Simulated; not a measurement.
# MgGa15N16, r2SCAN: a self-consistent calculation at fixed positions

Program: an electronic-structure code (development build), plane waves with its own PAW datasets. The cell is a crystal's, with a point defect. It was generated, and needn't be a real material.

## Input

Lengths are in Å, energies in eV and positions fractional. Keys for the starting density, mixing and convergence are left out.

```yaml
crystal:
  lattice:
    - [-4.46300608, 4.46300608, 4.46300608]
    - [4.46300608, -4.46300608, 4.46300608]
    - [4.46300608, 4.46300608, -4.46300608]
  atoms:
    - { symbol: Mg, position: [0.0, 0.0, 0.0] }
    - { symbol: Ga, position: [0.0, 0.25, 0.75] }
    - { symbol: Ga, position: [0.0, 0.5, 0.5] }
    - { symbol: Ga, position: [0.0, 0.75, 0.25] }
    - { symbol: Ga, position: [0.25, 0.0, 0.75] }
    - { symbol: Ga, position: [0.25, 0.25, 0.5] }
    - { symbol: Ga, position: [0.25, 0.5, 0.25] }
    - { symbol: Ga, position: [0.25, 0.75, 0.0] }
    - { symbol: Ga, position: [0.5, 0.0, 0.5] }
    - { symbol: Ga, position: [0.5, 0.25, 0.25] }
    - { symbol: Ga, position: [0.5, 0.5, 0.0] }
    - { symbol: Ga, position: [0.5, 0.75, 0.75] }
    - { symbol: Ga, position: [0.75, 0.0, 0.25] }
    - { symbol: Ga, position: [0.75, 0.25, 0.0] }
    - { symbol: Ga, position: [0.75, 0.5, 0.75] }
    - { symbol: Ga, position: [0.75, 0.75, 0.5] }
    - { symbol: "N", position: [0.26443062, 0.26443062, 0.26443062], spin: 0.25 }
    - { symbol: "N", position: [0.25, 0.5, 0.0] }
    - { symbol: "N", position: [0.25, 0.75, 0.75] }
    - { symbol: "N", position: [0.25, 0.0, 0.5] }
    - { symbol: "N", position: [0.5, 0.25, 0.0] }
    - { symbol: "N", position: [0.5, 0.5, 0.75] }
    - { symbol: "N", position: [0.5, 0.75, 0.5] }
    - { symbol: "N", position: [0.5, 0.0, 0.25] }
    - { symbol: "N", position: [0.75, 0.25, 0.75] }
    - { symbol: "N", position: [0.75, 0.5, 0.5] }
    - { symbol: "N", position: [0.75, 0.75, 0.25] }
    - { symbol: "N", position: [0.73556938, 0.0, 0.0], spin: 0.25 }
    - { symbol: "N", position: [0.0, 0.25, 0.5] }
    - { symbol: "N", position: [0.0, 0.5, 0.25] }
    - { symbol: "N", position: [0.0, 0.73556938, 0.0], spin: 0.25 }
    - { symbol: "N", position: [0.0, 0.0, 0.73556938], spin: 0.25 }
kpoints:
  mp_grid: { grid: [3, 3, 3], shift: [0.0, 0.0, 0.0] }
magnetization:
  spin_polarized: true
scf:
  occupations: { method: fermi_dirac, width: 0.0233 }
hamiltonian:
  pseudopotentials: { kind: paw }
  xc: r2scan
basis:
  ecutwfc: 500
```

## Result

- Free energy: -64956.6513 eV per cell, -2029.8954 eV per atom (its zero depends on the PAW datasets)
- Energy extrapolated to zero smearing: -64956.6473 eV per cell
- Valence electrons: 285
- k-points at the start of the run: 4
- Spin: collinear, with every site's spin moment under 0.01 μB

Electrons near each atom are the smooth valence density's integral over a sphere (radii in Å: Mg 1.40, Ga 1.40, N 1.02). The spheres may overlap, only waves up to 11 Å⁻¹ are summed, and the values aren't ionic charges.

| Atom | Electrons |
|---|---|
| Mg 1 | 9.88 |
| Ga 2 | 13.18 |
| Ga 3 | 13.14 |
| Ga 4 | 13.18 |
| Ga 5 | 13.18 |
| Ga 6 | 13.18 |
| Ga 7 | 13.18 |
| Ga 8 | 13.18 |
| Ga 9 | 13.14 |
| Ga 10 | 13.18 |
| Ga 11 | 13.14 |
| Ga 12 | 13.18 |
| Ga 13 | 13.18 |
| Ga 14 | 13.18 |
| Ga 15 | 13.18 |
| Ga 16 | 13.18 |
| N 17 | 5.08 |
| N 18 | 5.06 |
| N 19 | 5.06 |
| N 20 | 5.06 |
| N 21 | 5.06 |
| N 22 | 5.06 |
| N 23 | 5.06 |
| N 24 | 5.06 |
| N 25 | 5.06 |
| N 26 | 5.06 |
| N 27 | 5.06 |
| N 28 | 5.08 |
| N 29 | 5.06 |
| N 30 | 5.06 |
| N 31 | 5.08 |
| N 32 | 5.08 |

Long-wave Fourier components of the smooth valence density, as its integral over the cell times exp(-iG·r), in electrons:

| h k l | d, Å | Re | Im |
|---|---|---|---|
| 0 0 1 | 6.312 | -3.47 | 0.00 |
| 0 1 0 | 6.312 | -3.47 | 0.00 |
| 0 1 -1 | 6.312 | -3.47 | 0.00 |
| 1 0 0 | 6.312 | -3.47 | 0.00 |
| 1 0 -1 | 6.312 | -3.47 | 0.00 |
| 1 -1 0 | 6.312 | -3.47 | 0.00 |
| 1 1 -1 | 4.463 | -4.01 | 0.00 |
| 1 -1 1 | 4.463 | -4.01 | 0.00 |
| 1 -1 -1 | 4.463 | -4.01 | 0.00 |
| 0 2 -1 | 3.644 | -2.82 | -0.78 |
| 1 1 0 | 3.644 | -2.82 | 0.78 |
| 1 1 -2 | 3.644 | -2.82 | 0.78 |
| 2 0 -1 | 3.644 | -2.82 | -0.78 |
| 0 1 1 | 3.644 | -2.82 | 0.78 |

This state isn't known to be the ground state.
